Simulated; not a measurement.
# Sb8Ni8Sm4, PBE: a self-consistent calculation at fixed positions

Program: an electronic-structure code (development build), plane waves with its own PAW datasets. The cell is a slab in vacuum. It was generated, and needn't be a real material.

## Input

Lengths are in Å, energies in eV and positions fractional. Keys for the starting density, mixing and convergence are left out.

```yaml
crystal:
  lattice:
    - [5.788308, 0.0, 0.0]
    - [1.67112, 4.03418, 0.0]
    - [0.0, 0.0, 24.306168]
  atoms:
    - { symbol: Sb, position: [0.560915, 0.266316, 0.148939] }
    - { symbol: Sb, position: [0.85085, 0.074519, 0.321476] }
    - { symbol: Sb, position: [0.268904, 0.940251, 0.495547] }
    - { symbol: Sb, position: [0.40357, 0.88074, 0.652487] }
    - { symbol: Sb, position: [0.80033, 0.569696, 0.015768] }
    - { symbol: Sb, position: [0.067622, 0.49468, 0.197419] }
    - { symbol: Sb, position: [0.413646, 0.273085, 0.350466] }
    - { symbol: Sb, position: [0.726452, 0.191858, 0.539105] }
    - { symbol: Ni, position: [0.731362, 0.627364, 0.118034] }
    - { symbol: Ni, position: [0.022469, 0.546024, 0.296224] }
    - { symbol: Ni, position: [0.343958, 0.412681, 0.457544] }
    - { symbol: Ni, position: [0.673965, 0.210156, 0.63325] }
    - { symbol: Ni, position: [0.58423, 0.2163, 0.051547] }
    - { symbol: Ni, position: [0.919257, 0.013153, 0.204146] }
    - { symbol: Ni, position: [0.201939, 0.964703, 0.390596] }
    - { symbol: Ni, position: [0.607639, 0.703104, 0.545886] }
    - { symbol: Sm, position: [0.165529, 0.963547, 0.101872] }
    - { symbol: Sm, position: [0.495757, 0.788747, 0.247833] }
    - { symbol: Sm, position: [0.771673, 0.717135, 0.424966] }
    - { symbol: Sm, position: [0.130737, 0.532711, 0.585475] }
kpoints:
  mp_grid: { grid: [4, 5, 1], shift: [0.0, 0.5, 0.0] }
magnetization:
  spin_polarized: false
scf:
  occupations: { method: fermi_dirac }
  lower_state_search: "off"
hamiltonian:
  pseudopotentials: { kind: paw }
  xc: pbe
basis:
  ecutwfc: 420
```

## Result

- Free energy: -131556.3364 eV per cell, -6577.8168 eV per atom (its zero depends on the PAW datasets)
- Energy extrapolated to zero smearing: -131554.6216 eV per cell
- Valence electrons: 328
- k-points at the start of the run: 11
- Spin: not polarised

Electrons near each atom are the smooth valence density's integral over a sphere (radii in Å: Sb 1.40, Ni 1.38, Sm 1.40). The spheres may overlap, only waves up to 11 Å⁻¹ are summed, and the values aren't ionic charges.

| Atom | Electrons |
|---|---|
| Sb 1 | 13.55 |
| Sb 2 | 13.58 |
| Sb 3 | 13.57 |
| Sb 4 | 13.11 |
| Sb 5 | 13.11 |
| Sb 6 | 13.67 |
| Sb 7 | 13.51 |
| Sb 8 | 13.67 |
| Ni 9 | 17.90 |
| Ni 10 | 18.04 |
| Ni 11 | 17.80 |
| Ni 12 | 17.56 |
| Ni 13 | 17.58 |
| Ni 14 | 18.26 |
| Ni 15 | 17.74 |
| Ni 16 | 18.48 |
| Sm 17 | 13.70 |
| Sm 18 | 13.72 |
| Sm 19 | 13.73 |
| Sm 20 | 13.75 |

Long-wave Fourier components of the smooth valence density, as its integral over the cell times exp(-iG·r), in electrons:

| h k l | d, Å | Re | Im |
|---|---|---|---|
| 0 0 1 | 24.306 | -69.5 | -112 |
| 0 0 2 | 12.153 | 30.4 | -65.1 |
| 0 0 3 | 8.102 | -4.58 | 0.53 |
| 0 0 4 | 6.077 | -23.6 | -21.2 |
| 1 0 0 | 5.348 | -19.1 | 25.5 |
| 1 0 1 | 5.223 | 17.4 | 3.60 |
| 1 0 -1 | 5.223 | 14.0 | 62.3 |
| 1 0 2 | 4.895 | 5.20 | 29.4 |
| 1 0 -2 | 4.895 | -78.2 | -16.8 |
| 0 0 5 | 4.861 | 7.60 | -10.5 |
| 1 0 3 | 4.463 | -16.3 | 24.8 |
| 1 0 -3 | 4.463 | 15.0 | -12.5 |
| 1 1 0 | 4.051 | 0.63 | 8.31 |
| 0 0 6 | 4.051 | 9.56 | -1.63 |

This state isn't known to be the ground state.
